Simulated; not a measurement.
# Bi2Au4, PBE: a self-consistent calculation at fixed positions

Program: an electronic-structure code (development build), plane waves with its own PAW datasets. The cell is strained, with displaced atoms. It was generated, and needn't be a real material.

## Input

Lengths are in Å, energies in eV and positions fractional. Keys for the starting density, mixing and convergence are left out.

```yaml
crystal:
  lattice:
    - [0.027722, 3.960293, 4.040517]
    - [4.148101, 0.010834, 4.057405]
    - [4.176537, 4.005618, -0.017602]
  atoms:
    - { symbol: Bi, position: [0.986495, 0.984412, 0.990616] }
    - { symbol: Bi, position: [0.261348, 0.226861, 0.201892] }
    - { symbol: Au, position: [0.600299, 0.666123, 0.624993] }
    - { symbol: Au, position: [0.177365, 0.617252, 0.598284] }
    - { symbol: Au, position: [0.638174, 0.633852, 0.144611] }
    - { symbol: Au, position: [0.648229, 0.099701, 0.593351] }
kpoints:
  mp_grid: { grid: [4, 4, 4], shift: [0.5, 0.5, 0.0] }
magnetization:
  spin_polarized: false
scf:
  occupations: { method: fermi_dirac, width: 0.0517 }
  lower_state_search: "off"
hamiltonian:
  pseudopotentials: { kind: paw }
  xc: pbe
basis:
  ecutwfc: 420
```

## Result

- Free energy: -77390.0471 eV per cell, -12898.3412 eV per atom (its zero depends on the PAW datasets)
- Energy extrapolated to zero smearing: -77390.0430 eV per cell
- Valence electrons: 106
- k-points at the start of the run: 32
- Spin: not polarised

Electrons near each atom are the smooth valence density's integral over a sphere (radii in Å: Bi 1.40, Au 1.40). The spheres may overlap, only waves up to 11 Å⁻¹ are summed, and the values aren't ionic charges.

| Atom | Electrons |
|---|---|
| Bi 1 | 12.67 |
| Bi 2 | 12.69 |
| Au 3 | 17.89 |
| Au 4 | 17.87 |
| Au 5 | 17.85 |
| Au 6 | 17.85 |

Long-wave Fourier components of the smooth valence density, as its integral over the cell times exp(-iG·r), in electrons:

| h k l | d, Å | Re | Im |
|---|---|---|---|
| 0 0 1 | 4.723 | -12.4 | 6.25 |
| 1 1 1 | 4.695 | -15.1 | -7.55 |
| 0 1 0 | 4.679 | -4.28 | 16.2 |
| 1 0 0 | 4.652 | -14.5 | 9.21 |
| 0 1 1 | 4.148 | -2.22 | -3.18 |
| 1 1 0 | 4.058 | 0.18 | 0.75 |
| 1 0 1 | 3.977 | 8.33 | -1.16 |
| 1 0 -1 | 2.901 | 15.1 | 0.32 |
| 1 2 1 | 2.901 | 14.6 | 1.87 |
| 1 1 2 | 2.891 | 13.0 | 17.5 |
| 0 1 -1 | 2.853 | 14.3 | -5.38 |
| 1 -1 0 | 2.851 | 15.0 | 10.0 |
| 2 1 1 | 2.828 | 14.3 | 5.69 |
| 0 1 2 | 2.498 | 20.4 | 14.8 |

This state isn't known to be the ground state.
